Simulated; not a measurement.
# Ge2O8Cd2Li4, PBE: a self-consistent calculation at fixed positions

Program: an electronic-structure code (development build), plane waves with its own PAW datasets. The cell is a crystal's, with a point defect. It was generated, and needn't be a real material. It carries a charge of -1 e.

## Input

Lengths are in Å, energies in eV and positions fractional. Keys for the starting density, mixing and convergence are left out.

```yaml
crystal:
  lattice:
    - [6.773401, -0.06534, -0.0008]
    - [-0.053827, 5.402424, -0.056954]
    - [-0.000618, -0.053414, 5.319639]
  atoms:
    - { symbol: Ge, position: [0.506134, 0.230753, 0.972934] }
    - { symbol: O, position: [0.020595, 0.820718, 0.50373] }
    - { symbol: O, position: [0.501041, 0.195066, 0.408938] }
    - { symbol: O, position: [0.986354, 0.799671, 0.891376] }
    - { symbol: O, position: [0.272181, 0.36216, 0.913505] }
    - { symbol: O, position: [0.215472, 0.641068, 0.404416] }
    - { symbol: O, position: [0.733825, 0.351464, 0.939829] }
    - { symbol: O, position: [0.797462, 0.632677, 0.392986] }
    - { symbol: Cd, position: [0.006467, 0.181179, 0.983729] }
    - { symbol: Cd, position: [0.51354, 0.814347, 0.493137] }
    - { symbol: Li, position: [0.262215, 0.34116, 0.530338] }
    - { symbol: Li, position: [0.23914, 0.671398, 0.994186] }
    - { symbol: Li, position: [0.734899, 0.319786, 0.525519] }
    - { symbol: Li, position: [0.762455, 0.685194, 0.002507] }
    - { symbol: O, position: [0.011267, 0.148591, 0.433636] }
    - { symbol: Ge, position: [0.500396, 0.827309, 0.949831] }
kpoints:
  mp_grid: { grid: [3, 4, 4], shift: [0.0, 0.0, 0.0] }
magnetization:
  spin_polarized: false
scf:
  occupations: { method: fermi_dirac }
  lower_state_search: "off"
hamiltonian:
  pseudopotentials: { kind: paw }
  xc: pbe
total_charge: -1
basis:
  ecutwfc: 420
```

## Result

- Free energy: -30437.6872 eV per cell, -1902.3554 eV per atom (its zero depends on the PAW datasets)
- Energy extrapolated to zero smearing: -30437.5532 eV per cell
- Valence electrons: 129
- k-points at the start of the run: 26
- Spin: not polarised

Electrons near each atom are the smooth valence density's integral over a sphere (radii in Å: Ge 1.40, O 0.95, Cd 1.40, Li 1.40). The spheres may overlap, only waves up to 11 Å⁻¹ are summed, and the values aren't ionic charges.

| Atom | Electrons |
|---|---|
| Ge 1 | 14.35 |
| O 2 | 5.19 |
| O 3 | 5.62 |
| O 4 | 5.56 |
| O 5 | 5.79 |
| O 6 | 5.50 |
| O 7 | 5.85 |
| O 8 | 5.47 |
| Cd 9 | 18.91 |
| Cd 10 | 18.98 |
| Li 11 | 3.91 |
| Li 12 | 4.38 |
| Li 13 | 3.75 |
| Li 14 | 4.62 |
| O 15 | 5.44 |
| Ge 16 | 13.49 |

Long-wave Fourier components of the smooth valence density, as the integral over the cell of the density times exp(-iG·r), in electrons:

| h k l | d, Å | Re | Im |
|---|---|---|---|
| 1 0 0 | 6.772 | -12.8 | 0.67 |
| 0 1 0 | 5.401 | 11.8 | -0.57 |
| 0 0 1 | 5.319 | 13.7 | 4.45 |
| 1 -1 0 | 4.263 | -1.13 | 15.0 |
| 1 0 -1 | 4.184 | 5.50 | 1.59 |
| 1 1 0 | 4.183 | -3.27 | -13.8 |
| 1 0 1 | 4.182 | 7.18 | -0.75 |
| 0 1 -1 | 3.829 | -0.60 | -29.4 |
| 0 1 1 | 3.751 | 3.31 | -25.6 |
| 2 0 0 | 3.386 | 42.2 | -4.47 |
| 1 -1 1 | 3.353 | 3.60 | 1.42 |
| 1 1 -1 | 3.314 | 6.24 | -1.05 |
| 1 -1 -1 | 3.301 | 6.61 | -1.77 |
| 1 1 1 | 3.262 | 5.12 | 0.45 |

This state isn't known to be the ground state.
